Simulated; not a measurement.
# Fe2Ba4, PBE: a self-consistent calculation at fixed positions

Program: an electronic-structure code (development build), plane waves with its own PAW datasets. The cell is a known structure type with other elements put in, at an estimated volume. It was generated, and needn't be a real material.

## Input

Lengths are in Å, energies in eV and positions fractional. Keys for the starting density, mixing and convergence are left out.

```yaml
crystal:
  lattice:
    - [1.801707, 3.120644, 0.0]
    - [-1.801707, 3.120644, 0.0]
    - [0.0, 0.0, 14.298967]
  atoms:
    - { symbol: Fe, position: [0.3333, 0.3334, 0.25] }
    - { symbol: Fe, position: [0.6666, 0.6667, 0.75] }
    - { symbol: Ba, position: [0.3333, 0.3334, 0.625] }
    - { symbol: Ba, position: [0.6666, 0.6667, 0.125] }
    - { symbol: Ba, position: [0.3333, 0.3334, 0.875] }
    - { symbol: Ba, position: [0.6667, 0.6667, 0.375] }
kpoints:
  mp_grid: { grid: [6, 6, 2], shift: [0.0, 0.0, 0.0] }
magnetization:
  spin_polarized: false
scf:
  occupations: { method: fermi_dirac }
  lower_state_search: "off"
hamiltonian:
  pseudopotentials: { kind: paw }
  xc: pbe
basis:
  ecutwfc: 420
```

## Result

- Free energy: -32752.1155 eV per cell, -5458.6859 eV per atom (its zero depends on the PAW datasets)
- Energy extrapolated to zero smearing: -32751.9963 eV per cell
- Valence electrons: 72
- k-points at the start of the run: 40
- Spin: not polarised

Electrons near each atom are the smooth valence density's integral over a sphere (radii in Å: Fe 1.40, Ba 1.40). The spheres may overlap, only waves up to 11 Å⁻¹ are summed, and the values aren't ionic charges.

| Atom | Electrons |
|---|---|
| Fe 1 | 15.84 |
| Fe 2 | 15.84 |
| Ba 3 | 7.64 |
| Ba 4 | 7.64 |
| Ba 5 | 7.64 |
| Ba 6 | 7.64 |

Long-wave Fourier components of the smooth valence density, as its integral over the cell times exp(-iG·r), in electrons:

| h k l | d, Å | Re | Im |
|---|---|---|---|
| 0 0 2 | 7.149 | -30.3 | 0.00 |
| 0 0 4 | 3.575 | 7.21 | 0.00 |
| 0 1 0 | 3.121 | -19.1 | 0.01 |
| 1 0 0 | 3.121 | -19.1 | 0.00 |
| 1 1 0 | 3.121 | -19.1 | 0.00 |
| 0 1 1 | 3.049 | -11.6 | 0.00 |
| 0 1 -1 | 3.049 | 11.6 | 0.00 |
| 1 0 1 | 3.049 | -11.6 | -0.01 |
| 1 0 -1 | 3.049 | 11.6 | 0.00 |
| 1 1 1 | 3.049 | 11.6 | 0.00 |
| 1 1 -1 | 3.049 | -11.6 | 0.00 |
| 0 1 2 | 2.860 | 11.2 | 0.00 |
| 0 1 -2 | 2.860 | 11.2 | 0.00 |
| 1 0 2 | 2.860 | 11.2 | 0.01 |

This state isn't known to be the ground state.
